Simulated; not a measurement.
# P2Sr2Ag2, a composed functional: a self-consistent calculation at fixed positions

Program: an electronic-structure code (development build), plane waves with its own PAW datasets. The cell is strained, with displaced atoms. It was generated, and needn't be a real material.

## Input

Lengths are in Å, energies in eV and positions fractional. Keys for the starting density, mixing and convergence are left out.

```yaml
crystal:
  lattice:
    - [4.393347, 0.006975, -0.098054]
    - [-2.190633, 3.84213, 0.104362]
    - [-0.183031, 0.119269, 8.501631]
  atoms:
    - { symbol: P, position: [0.321754, 0.684902, 0.270175] }
    - { symbol: P, position: [0.661293, 0.310664, 0.750385] }
    - { symbol: Sr, position: [0.997338, 0.987482, 0.019784] }
    - { symbol: Sr, position: [0.93829, 0.933687, 0.509209] }
    - { symbol: Ag, position: [0.304258, 0.637103, 0.757227] }
    - { symbol: Ag, position: [0.663861, 0.348157, 0.252382] }
kpoints:
  mp_grid: { grid: [5, 5, 2], shift: [0.5, 0.0, 0.5] }
magnetization:
  spin_polarized: false
scf:
  occupations: { method: fermi_dirac }
  lower_state_search: "off"
hamiltonian:
  pseudopotentials: { kind: paw }
  xc: { exchange: pbe, correlation: lda }
basis:
  ecutwfc: 420
```

## Result

- Free energy: -24008.8698 eV per cell, -4001.4783 eV per atom (its zero depends on the PAW datasets)
- Energy extrapolated to zero smearing: -24008.8676 eV per cell
- Valence electrons: 68
- k-points at the start of the run: 25
- Spin: not polarised

Electrons near each atom are the smooth valence density's integral over a sphere (radii in Å: P 1.39, Sr 1.40, Ag 1.40). The spheres may overlap, only waves up to 11 Å⁻¹ are summed, and the values aren't ionic charges.

| Atom | Electrons |
|---|---|
| P 1 | 4.59 |
| P 2 | 4.57 |
| Sr 3 | 8.03 |
| Sr 4 | 8.05 |
| Ag 5 | 18.22 |
| Ag 6 | 18.23 |

Long-wave Fourier components of the smooth valence density, as the integral over the cell of the density times exp(-iG·r), in electrons:

| h k l | d, Å | Re | Im |
|---|---|---|---|
| 0 0 1 | 8.493 | -0.08 | -0.54 |
| 0 0 2 | 4.246 | -24.2 | 0.32 |
| 0 1 0 | 3.844 | -8.90 | 2.04 |
| 1 0 0 | 3.819 | -3.81 | 0.95 |
| 1 -1 0 | 3.806 | -4.90 | -1.39 |
| 1 -1 -1 | 3.543 | 21.0 | 1.87 |
| 0 1 1 | 3.541 | -17.2 | -2.82 |
| 1 0 -1 | 3.515 | -20.3 | -4.38 |
| 0 1 -1 | 3.465 | 17.6 | -0.10 |
| 1 0 1 | 3.452 | 20.9 | -0.54 |
| 1 -1 1 | 3.407 | -20.9 | -1.21 |
| 1 -1 -2 | 2.911 | 23.0 | 2.98 |
| 0 1 2 | 2.891 | 24.1 | 0.25 |
| 1 0 -2 | 2.874 | 19.0 | 5.08 |

This state isn't known to be the ground state.
